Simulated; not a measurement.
# Sc6RhTe2, PBE: a self-consistent calculation at fixed positions

Program: an electronic-structure code (development build), plane waves with its own PAW datasets. The cell is strained, with displaced atoms. It was generated, and needn't be a real material.

## Input

Lengths are in Å, energies in eV and positions fractional. Keys for the starting density, mixing and convergence are left out.

```yaml
crystal:
  lattice:
    - [3.710992, 6.691895, 0.013727]
    - [-3.910951, 6.807341, -0.071763]
    - [0.042511, -0.016662, 3.872252]
  atoms:
    - { symbol: Sc, position: [0.276101, 0.752153, 0.052956] }
    - { symbol: Sc, position: [0.715241, 0.011686, 0.935875] }
    - { symbol: Sc, position: [0.993455, 0.240192, 0.953616] }
    - { symbol: Sc, position: [0.641201, 0.368418, 0.535511] }
    - { symbol: Sc, position: [0.370451, 0.019501, 0.445339] }
    - { symbol: Sc, position: [0.014263, 0.55449, 0.533204] }
    - { symbol: Rh, position: [0.987783, 0.027396, 0.489469] }
    - { symbol: Te, position: [0.329157, 0.369377, 0.980592] }
    - { symbol: Te, position: [0.687469, 0.625574, 0.952744] }
kpoints:
  mp_grid: { grid: [3, 3, 5], shift: [0.5, 0.0, 0.5] }
magnetization:
  spin_polarized: false
scf:
  occupations: { method: fermi_dirac, width: 0.0395 }
  lower_state_search: "off"
hamiltonian:
  pseudopotentials: { kind: paw }
  xc: pbe
basis:
  ecutwfc: 420
```

## Result

- Free energy: -33182.6502 eV per cell, -3686.9611 eV per atom (its zero depends on the PAW datasets)
- Energy extrapolated to zero smearing: -33182.6282 eV per cell
- Valence electrons: 115
- k-points at the start of the run: 23
- Spin: not polarised

Electrons near each atom are the smooth valence density's integral over a sphere (radii in Å: Sc 1.40, Rh 1.40, Te 1.40). The spheres may overlap, only waves up to 11 Å⁻¹ are summed, and the values aren't ionic charges.

| Atom | Electrons |
|---|---|
| Sc 1 | 9.59 |
| Sc 2 | 9.52 |
| Sc 3 | 9.87 |
| Sc 4 | 9.71 |
| Sc 5 | 9.48 |
| Sc 6 | 9.60 |
| Rh 7 | 16.36 |
| Te 8 | 14.33 |
| Te 9 | 14.36 |

Long-wave Fourier components of the smooth valence density, as its integral over the cell times exp(-iG·r), in electrons:

| h k l | d, Å | Re | Im |
|---|---|---|---|
| 1 1 0 | 6.747 | 8.04 | -5.59 |
| 0 1 0 | 6.720 | -0.04 | -8.72 |
| 1 0 0 | 6.551 | 6.20 | 1.73 |
| 1 2 0 | 3.925 | 20.2 | -4.75 |
| 0 0 1 | 3.871 | 8.62 | 7.34 |
| 2 1 0 | 3.824 | 15.9 | -2.13 |
| 1 -1 0 | 3.809 | 11.1 | 2.22 |
| 0 1 -1 | 3.389 | -17.6 | 10.2 |
| 2 2 0 | 3.374 | 1.66 | -6.31 |
| 1 1 -1 | 3.370 | -6.52 | 4.63 |
| 0 2 0 | 3.360 | 14.7 | -4.89 |
| 1 0 1 | 3.355 | -23.5 | 0.65 |
| 1 1 1 | 3.346 | -9.57 | -0.73 |
| 0 1 1 | 3.321 | -10.6 | -1.26 |

This state isn't known to be the ground state.
